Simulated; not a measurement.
# Re7Hf4Al, r2SCAN: a self-consistent calculation at fixed positions

Program: an electronic-structure code (development build), plane waves with its own PAW datasets. The cell is a crystal's, with a point defect. It was generated, and needn't be a real material.

## Input

Lengths are in Å, energies in eV and positions fractional. Keys for the starting density, mixing and convergence are left out.

```yaml
crystal:
  lattice:
    - [5.346874, 0.014179, -0.0348]
    - [-2.661158, 4.594552, 0.028633]
    - [-0.056726, 0.021143, 8.654664]
  atoms:
    - { symbol: Re, position: [0.027147, 0.037513, 0.996076] }
    - { symbol: Re, position: [0.99394, 0.009644, 0.485177] }
    - { symbol: Hf, position: [0.366636, 0.692804, 0.059187] }
    - { symbol: Hf, position: [0.703188, 0.394045, 0.571384] }
    - { symbol: Hf, position: [0.308861, 0.637954, 0.438334] }
    - { symbol: Hf, position: [0.640538, 0.342779, 0.926734] }
    - { symbol: Re, position: [0.873948, 0.69009, 0.249535] }
    - { symbol: Re, position: [0.153471, 0.795726, 0.742815] }
    - { symbol: Re, position: [0.358321, 0.183316, 0.280124] }
    - { symbol: Re, position: [0.166216, 0.354413, 0.745423] }
    - { symbol: Re, position: [0.850154, 0.169962, 0.257441] }
    - { symbol: Al, position: [0.668154, 0.844303, 0.7371] }
kpoints:
  mp_grid: { grid: [4, 4, 2], shift: [0.5, 0.0, 0.5] }
magnetization:
  spin_polarized: false
scf:
  occupations: { method: cold, width: 0.1377 }
  lower_state_search: "off"
hamiltonian:
  pseudopotentials: { kind: paw }
  xc: r2scan
basis:
  ecutwfc: 500
```

## Result

- Free energy: -139641.5976 eV per cell, -11636.7998 eV per atom (its zero depends on the PAW datasets)
- Energy extrapolated to zero smearing: -139641.5983 eV per cell
- Valence electrons: 212
- k-points at the start of the run: 16
- Spin: not polarised

Electrons near each atom are the smooth valence density's integral over a sphere (radii in Å: Re 1.40, Hf 1.40, Al 1.40). The spheres may overlap, only waves up to 11 Å⁻¹ are summed, and the values aren't ionic charges.

| Atom | Electrons |
|---|---|
| Re 1 | 13.69 |
| Re 2 | 14.10 |
| Hf 3 | 23.82 |
| Hf 4 | 24.04 |
| Hf 5 | 24.01 |
| Hf 6 | 23.87 |
| Re 7 | 13.88 |
| Re 8 | 13.90 |
| Re 9 | 13.89 |
| Re 10 | 13.94 |
| Re 11 | 13.96 |
| Al 12 | 2.55 |

Long-wave Fourier components of the smooth valence density, as its integral over the cell times exp(-iG·r), in electrons:

| h k l | d, Å | Re | Im |
|---|---|---|---|
| 0 0 1 | 8.654 | -4.39 | -8.68 |
| 1 0 0 | 4.634 | -0.01 | -9.86 |
| 1 -1 0 | 4.612 | -8.58 | -8.00 |
| 0 1 0 | 4.602 | -24.6 | -4.74 |
| 0 0 2 | 4.327 | 22.3 | 6.58 |
| 1 0 -1 | 4.100 | -8.57 | -2.82 |
| 1 -1 -1 | 4.094 | -17.3 | 7.07 |
| 0 1 1 | 4.071 | 22.8 | -13.8 |
| 1 0 1 | 4.070 | -14.9 | 1.89 |
| 0 1 -1 | 4.055 | -5.36 | 13.0 |
| 1 -1 1 | 4.047 | 19.4 | -5.24 |
| 1 -1 -2 | 3.178 | -6.00 | 5.14 |
| 1 0 -2 | 3.177 | -27.7 | 4.97 |
| 0 1 2 | 3.160 | -3.04 | 11.6 |

This state isn't known to be the ground state.
